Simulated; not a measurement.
# TbTaSr2O6, PBEsol +U: a self-consistent calculation at fixed positions

Program: an electronic-structure code (development build), plane waves with its own PAW datasets. The cell is a known structure type with other elements put in, at an estimated volume. It was generated, and needn't be a real material.

## Input

Lengths are in Å, energies in eV and positions fractional. Keys for the starting density, mixing and convergence are left out.

```yaml
crystal:
  lattice:
    - [0.0, 4.35535933, 4.35535933]
    - [4.35535933, 0.0, 4.35535933]
    - [4.35535933, 4.35535933, 0.0]
  atoms:
    - { symbol: Tb, position: [0.0, 0.0, 0.0], spin: 6.0 }
    - { symbol: Ta, position: [0.5, 0.5, 0.5] }
    - { symbol: Sr, position: [0.25, 0.25, 0.25] }
    - { symbol: Sr, position: [0.75, 0.75, 0.75] }
    - { symbol: O, position: [0.72845417, 0.27154583, 0.27154583] }
    - { symbol: O, position: [0.27154583, 0.72845417, 0.72845417] }
    - { symbol: O, position: [0.27154583, 0.72845417, 0.27154583] }
    - { symbol: O, position: [0.72845417, 0.27154583, 0.72845417] }
    - { symbol: O, position: [0.27154583, 0.27154583, 0.72845417] }
    - { symbol: O, position: [0.72845417, 0.72845417, 0.27154583] }
kpoints:
  mp_grid: { grid: [4, 4, 4], shift: [0.0, 0.0, 0.0] }
magnetization:
  spin_polarized: true
scf:
  occupations: { method: fermi_dirac, width: 0.0463 }
hamiltonian:
  pseudopotentials: { kind: paw }
  xc: pbesol
  hubbard:
    projectors: all-electron-ortho-atomic
    sites: [{ species: Tb, l: f, u_eff: 2.57 }]
basis:
  ecutwfc: 420
```

## Result

- Free energy: -30007.8330 eV per cell, -3000.7833 eV per atom (its zero depends on the PAW datasets)
- Energy extrapolated to zero smearing: -30007.8330 eV per cell
- Valence electrons: 88
- k-points at the start of the run: 8
- Spin: collinear
- Total spin moment of the cell: about 6.0 μB

Electrons near each atom are the smooth valence density's integral over a sphere (radii in Å: Tb 1.40, Ta 1.40, Sr 1.40, O 0.95). The spheres may overlap, only waves up to 11 Å⁻¹ are summed, and the values aren't ionic charges. The spin moments are the program's own, from other spheres that don't overlap.

| Atom | Electrons | Spin moment, μB |
|---|---|---|
| Tb 1 | 16.74 | 5.88 |
| Ta 2 | 11.91 | 0.00 |
| Sr 3 | 7.89 | 0.00 |
| Sr 4 | 7.89 | 0.00 |
| O 5 | 5.66 | 0.00 |
| O 6 | 5.66 | 0.00 |
| O 7 | 5.66 | 0.00 |
| O 8 | 5.66 | 0.00 |
| O 9 | 5.66 | 0.00 |
| O 10 | 5.66 | 0.00 |

Eigenvalues of the Hubbard occupation matrices (spin up; spin down):

- Tb 1 4f: 1.00 1.00 1.00 1.00 1.00 1.00 1.00; 0.01 0.01 0.01 0.03 0.03 0.03 1.00

Long-wave Fourier components of the smooth valence density, as the integral over the cell of the density times exp(-iG·r), in electrons:

| h k l | d, Å | Re | Im |
|---|---|---|---|
| 0 0 1 | 5.029 | 1.13 | 0.00 |
| 0 1 0 | 5.029 | 1.13 | 0.00 |
| 1 0 0 | 5.029 | 1.13 | 0.00 |
| 1 1 1 | 5.029 | 1.13 | 0.00 |
| 0 1 1 | 4.355 | 21.5 | 0.00 |
| 1 0 1 | 4.355 | 21.5 | 0.00 |
| 1 1 0 | 4.355 | 21.5 | 0.00 |
| 0 1 -1 | 3.080 | 19.2 | 0.00 |
| 1 0 -1 | 3.080 | 19.2 | 0.00 |
| 1 1 2 | 3.080 | 19.2 | 0.00 |
| 1 -1 0 | 3.080 | 19.2 | 0.00 |
| 1 2 1 | 3.080 | 19.2 | 0.00 |
| 2 1 1 | 3.080 | 19.2 | 0.00 |
| 0 1 2 | 2.626 | 5.92 | 0.00 |

This state isn't known to be the ground state. An open f shell has many self-consistent states, and a run often ends in a higher one.
